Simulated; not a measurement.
# I4Na4, PBE: a self-consistent calculation at fixed positions

Program: an electronic-structure code (development build), plane waves with its own PAW datasets. The cell is a crystal's, with a point defect. It was generated, and needn't be a real material.

## Input

Lengths are in Å, energies in eV and positions fractional. Keys for the starting density, mixing and convergence are left out.

```yaml
crystal:
  lattice:
    - [6.90568, 0.031897, -0.028431]
    - [0.032056, 6.947678, -0.016644]
    - [-0.030189, -0.01884, 7.188155]
  atoms:
    - { symbol: I, position: [0.236933, 0.258643, 0.264716] }
    - { symbol: Na, position: [0.787432, 0.733966, 0.263643] }
    - { symbol: Na, position: [0.229696, 0.75995, 0.777535] }
    - { symbol: Na, position: [0.793172, 0.248504, 0.722106] }
    - { symbol: I, position: [0.507322, 0.498235, 0.051247] }
    - { symbol: I, position: [0.514444, 0.990017, 0.467922] }
    - { symbol: I, position: [0.021223, 0.48038, 0.508154] }
    - { symbol: Na, position: [0.989921, 0.966928, 0.967955] }
kpoints:
  mp_grid: { grid: [3, 3, 3], shift: [0.0, 0.5, 0.5] }
magnetization:
  spin_polarized: false
scf:
  occupations: { method: fermi_dirac }
  lower_state_search: "off"
hamiltonian:
  pseudopotentials: { kind: paw }
  xc: pbe
total_charge: 2
basis:
  ecutwfc: 420
```

## Result

- Free energy: -36005.5025 eV per cell, -4500.6878 eV per atom (its zero depends on the PAW datasets)
- Energy extrapolated to zero smearing: -36005.4232 eV per cell
- Valence electrons: 102
- k-points at the start of the run: 14
- Spin: not polarised

Electrons near each atom are the smooth valence density's integral over a sphere (radii in Å: I 1.40, Na 1.40). The spheres may overlap, only waves up to 11 Å⁻¹ are summed, and the values aren't ionic charges.

| Atom | Electrons |
|---|---|
| I 1 | 14.96 |
| Na 2 | 8.23 |
| Na 3 | 8.13 |
| Na 4 | 8.20 |
| I 5 | 15.01 |
| I 6 | 15.02 |
| I 7 | 15.08 |
| Na 8 | 8.10 |

Long-wave Fourier components of the smooth valence density, as its integral over the cell times exp(-iG·r), in electrons:

| h k l | d, Å | Re | Im |
|---|---|---|---|
| 0 0 1 | 7.188 | -10.1 | -12.7 |
| 0 1 0 | 6.947 | -8.41 | -6.38 |
| 1 0 0 | 6.905 | -1.13 | -6.67 |
| 0 1 -1 | 5.008 | 0.46 | 1.08 |
| 1 0 -1 | 5.000 | -0.84 | -9.75 |
| 0 1 1 | 4.983 | -11.6 | 9.75 |
| 1 0 1 | 4.959 | -11.6 | 8.90 |
| 1 1 0 | 4.920 | -12.6 | 1.04 |
| 1 -1 0 | 4.875 | 0.18 | 3.77 |
| 1 1 -1 | 4.078 | 43.9 | -31.7 |
| 1 1 1 | 4.043 | 46.5 | 34.1 |
| 1 -1 -1 | 4.039 | 42.5 | 26.5 |
| 1 -1 1 | 4.030 | 40.2 | -40.9 |
| 0 0 2 | 3.594 | 6.43 | 2.34 |

This state isn't known to be the ground state.
